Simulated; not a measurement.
# Sn4Se3, B3LYP: a self-consistent calculation at fixed positions

Program: an electronic-structure code (development build), plane waves with its own PAW datasets. The cell is a known structure type with other elements put in, at an estimated volume. It was generated, and needn't be a real material.

## Input

Lengths are in Å, energies in eV and positions fractional. Keys for the starting density, mixing and convergence are left out.

```yaml
crystal:
  lattice:
    - [4.090329, 0.0, 0.0]
    - [-2.045164, 3.54233, 0.0]
    - [-2.045164, 1.180773, 12.772295]
  atoms:
    - { symbol: Sn, position: [0.1445, 0.8555, 0.4335] }
    - { symbol: Sn, position: [0.8555, 0.1445, 0.5665] }
    - { symbol: Sn, position: [0.287, 0.713, 0.861] }
    - { symbol: Sn, position: [0.713, 0.287, 0.139] }
    - { symbol: Se, position: [0.417, 0.583, 0.251] }
    - { symbol: Se, position: [0.583, 0.417, 0.749] }
    - { symbol: Se, position: [0.0, 0.0, 0.0] }
kpoints:
  mp_grid: { grid: [3, 3, 1], shift: [0, 0, 0] }
magnetization:
  spin_polarized: false
scf:
  occupations: { method: methfessel_paxton, width: 0.1497 }
hamiltonian:
  pseudopotentials: { kind: paw }
  xc: b3lyp
basis:
  ecutwfc: 420
```

## Result

The hybrid ran on the mesh above. Its free energy and density were then corrected to a 5×5×2 mesh, by adding the change that a BLYP run showed between the two meshes.

- Free energy: -40592.6906 eV per cell, -5798.9558 eV per atom (its zero depends on the PAW datasets)
- Valence electrons: 104
- k-points at the start of the run: 4
- Spin: not polarised

Electrons near each atom are the smooth valence density's integral over a sphere (radii in Å: Sn 1.40, Se 1.40). The spheres may overlap, only waves up to 11 Å⁻¹ are summed, and the values aren't ionic charges.

| Atom | Electrons |
|---|---|
| Sn 1 | 12.16 |
| Sn 2 | 12.16 |
| Sn 3 | 12.11 |
| Sn 4 | 12.11 |
| Se 5 | 15.00 |
| Se 6 | 15.00 |
| Se 7 | 15.01 |

Long-wave Fourier components of the smooth valence density, as its integral over the cell times exp(-iG·r), in electrons:

| h k l | d, Å | Re | Im |
|---|---|---|---|
| 0 0 1 | 12.772 | 8.05 | 0.00 |
| 0 0 2 | 6.386 | -2.42 | 0.00 |
| 0 0 3 | 4.257 | -10.8 | 0.00 |
| 0 1 0 | 3.527 | -1.71 | 0.00 |
| 1 -1 -1 | 3.527 | -1.74 | 0.00 |
| 1 0 0 | 3.527 | -1.71 | 0.00 |
| 0 1 1 | 3.483 | 3.21 | 0.00 |
| 1 0 -1 | 3.483 | 3.21 | 0.00 |
| 1 -1 0 | 3.483 | 3.23 | 0.00 |
| 0 1 -1 | 3.322 | -4.88 | 0.00 |
| 1 -1 -2 | 3.322 | -4.82 | 0.00 |
| 1 0 1 | 3.322 | -4.88 | 0.00 |
| 0 1 2 | 3.215 | 12.3 | 0.00 |
| 1 0 -2 | 3.215 | 12.3 | 0.00 |

This state isn't known to be the ground state.
